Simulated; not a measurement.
# KYbSe2, PBE: a self-consistent calculation at fixed positions

Program: an electronic-structure code (development build), plane waves with its own PAW datasets. The cell is a known structure type with other elements put in, then strained and with its atoms displaced. It was generated, and needn't be a real material.

## Input

Lengths are in Å, energies in eV and positions fractional. Keys for the starting density, mixing and convergence are left out.

```yaml
crystal:
  lattice:
    - [2.077143, 3.689838, -0.036946]
    - [-2.142275, 3.727442, -0.080206]
    - [0.095547, -2.587865, 7.485392]
  atoms:
    - { symbol: K, position: [0.0284, 0.97004, 0.00429] }
    - { symbol: Yb, position: [0.517857, 0.508796, 0.502373] }
    - { symbol: Se, position: [0.259775, 0.237453, 0.715759] }
    - { symbol: Se, position: [0.784112, 0.732691, 0.263235] }
kpoints:
  mp_grid: { grid: [5, 5, 3], shift: [0.0, 0.5, 0.5] }
magnetization:
  spin_polarized: false
scf:
  occupations: { method: fermi_dirac }
  lower_state_search: "off"
hamiltonian:
  pseudopotentials: { kind: paw }
  xc: pbe
basis:
  ecutwfc: 420
```

## Result

- Free energy: -26276.8244 eV per cell, -6569.2061 eV per atom (its zero depends on the PAW datasets)
- Energy extrapolated to zero smearing: -26276.7173 eV per cell
- Valence electrons: 65
- k-points at the start of the run: 38
- Spin: not polarised

Electrons near each atom are the smooth valence density's integral over a sphere (radii in Å: K 1.40, Yb 1.40, Se 1.40). The spheres may overlap, only waves up to 11 Å⁻¹ are summed, and the values aren't ionic charges.

| Atom | Electrons |
|---|---|
| K 1 | 7.89 |
| Yb 2 | 21.87 |
| Se 3 | 15.06 |
| Se 4 | 15.02 |

Long-wave Fourier components of the smooth valence density, as the integral over the cell of the density times exp(-iG·r), in electrons:

| h k l | d, Å | Re | Im |
|---|---|---|---|
| 0 0 1 | 7.442 | -18.6 | -0.19 |
| 0 0 2 | 3.721 | 0.74 | -3.99 |
| 1 1 -1 | 3.675 | -9.85 | 2.75 |
| 0 1 0 | 3.625 | -12.6 | 2.06 |
| 1 0 0 | 3.593 | -10.2 | 0.71 |
| 0 1 -1 | 3.542 | -0.34 | -0.15 |
| 1 1 0 | 3.486 | -0.68 | -1.85 |
| 1 0 -1 | 3.458 | -0.09 | 2.25 |
| 1 1 -2 | 3.133 | 43.4 | -5.81 |
| 1 0 1 | 3.051 | 42.9 | -4.68 |
| 0 1 1 | 3.035 | 43.0 | 3.15 |
| 0 1 -2 | 2.893 | -4.69 | 1.34 |
| 1 0 -2 | 2.819 | -6.54 | -0.53 |
| 1 1 1 | 2.810 | -6.33 | 2.88 |

This state isn't known to be the ground state.
